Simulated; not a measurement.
# Hg2Cs4Se4, PBE: a self-consistent calculation at fixed positions

Program: an electronic-structure code (development build), plane waves with its own PAW datasets. The cell is strained, with displaced atoms. It was generated, and needn't be a real material.

## Input

Lengths are in Å, energies in eV and positions fractional. Keys for the starting density, mixing and convergence are left out.

```yaml
crystal:
  lattice:
    - [8.146977, 0.055263, -0.042448]
    - [0.069747, 10.485315, 0.138038]
    - [-0.024433, 0.062954, 4.386591]
  atoms:
    - { symbol: Hg, position: [0.500605, 0.501625, 0.993911] }
    - { symbol: Hg, position: [0.002577, 0.999936, 0.999256] }
    - { symbol: Cs, position: [0.388135, 0.831534, 0.49676] }
    - { symbol: Cs, position: [0.606092, 0.169643, 0.498416] }
    - { symbol: Cs, position: [0.890738, 0.669208, 0.502019] }
    - { symbol: Cs, position: [0.107081, 0.332291, 0.501531] }
    - { symbol: Se, position: [0.233403, 0.592369, 0.006818] }
    - { symbol: Se, position: [0.7691, 0.401065, 0.001692] }
    - { symbol: Se, position: [0.727692, 0.903921, 0.001265] }
    - { symbol: Se, position: [0.268859, 0.093141, 0.996013] }
kpoints:
  mp_grid: { grid: [3, 2, 4], shift: [0.0, 0.0, 0.5] }
magnetization:
  spin_polarized: false
scf:
  occupations: { method: fermi_dirac }
  lower_state_search: "off"
hamiltonian:
  pseudopotentials: { kind: paw }
  xc: pbe
basis:
  ecutwfc: 420
```

## Result

- Free energy: -72194.6949 eV per cell, -7219.4695 eV per atom (its zero depends on the PAW datasets)
- Energy extrapolated to zero smearing: -72194.6949 eV per cell
- Valence electrons: 140
- k-points at the start of the run: 12
- Spin: not polarised

Electrons near each atom are the smooth valence density's integral over a sphere (radii in Å: Hg 1.40, Cs 1.40, Se 1.40). The spheres may overlap, only waves up to 11 Å⁻¹ are summed, and the values aren't ionic charges.

| Atom | Electrons |
|---|---|
| Hg 1 | 18.72 |
| Hg 2 | 18.68 |
| Cs 3 | 6.71 |
| Cs 4 | 6.71 |
| Cs 5 | 6.71 |
| Cs 6 | 6.71 |
| Se 7 | 15.10 |
| Se 8 | 15.07 |
| Se 9 | 15.03 |
| Se 10 | 15.08 |

Long-wave Fourier components of the smooth valence density, as its integral over the cell times exp(-iG·r), in electrons:

| h k l | d, Å | Re | Im |
|---|---|---|---|
| 0 1 0 | 10.482 | 0.07 | -0.08 |
| 1 0 0 | 8.146 | -0.47 | -0.41 |
| 1 1 0 | 6.475 | 19.6 | -0.74 |
| 1 -1 0 | 6.390 | 19.0 | 0.15 |
| 0 2 0 | 5.241 | 41.9 | 0.40 |
| 1 2 0 | 4.435 | -38.4 | -1.30 |
| 0 0 1 | 4.385 | 63.8 | 0.16 |
| 1 -2 0 | 4.380 | 38.0 | -2.16 |
| 0 1 1 | 4.086 | 0.63 | 0.04 |
| 2 0 0 | 4.073 | -16.2 | -0.66 |
| 0 1 -1 | 4.006 | -0.33 | -0.20 |
| 1 0 -1 | 3.879 | -0.41 | 0.26 |
| 1 0 1 | 3.844 | -0.47 | -0.54 |
| 2 1 0 | 3.814 | -8.60 | -0.91 |

This state isn't known to be the ground state.
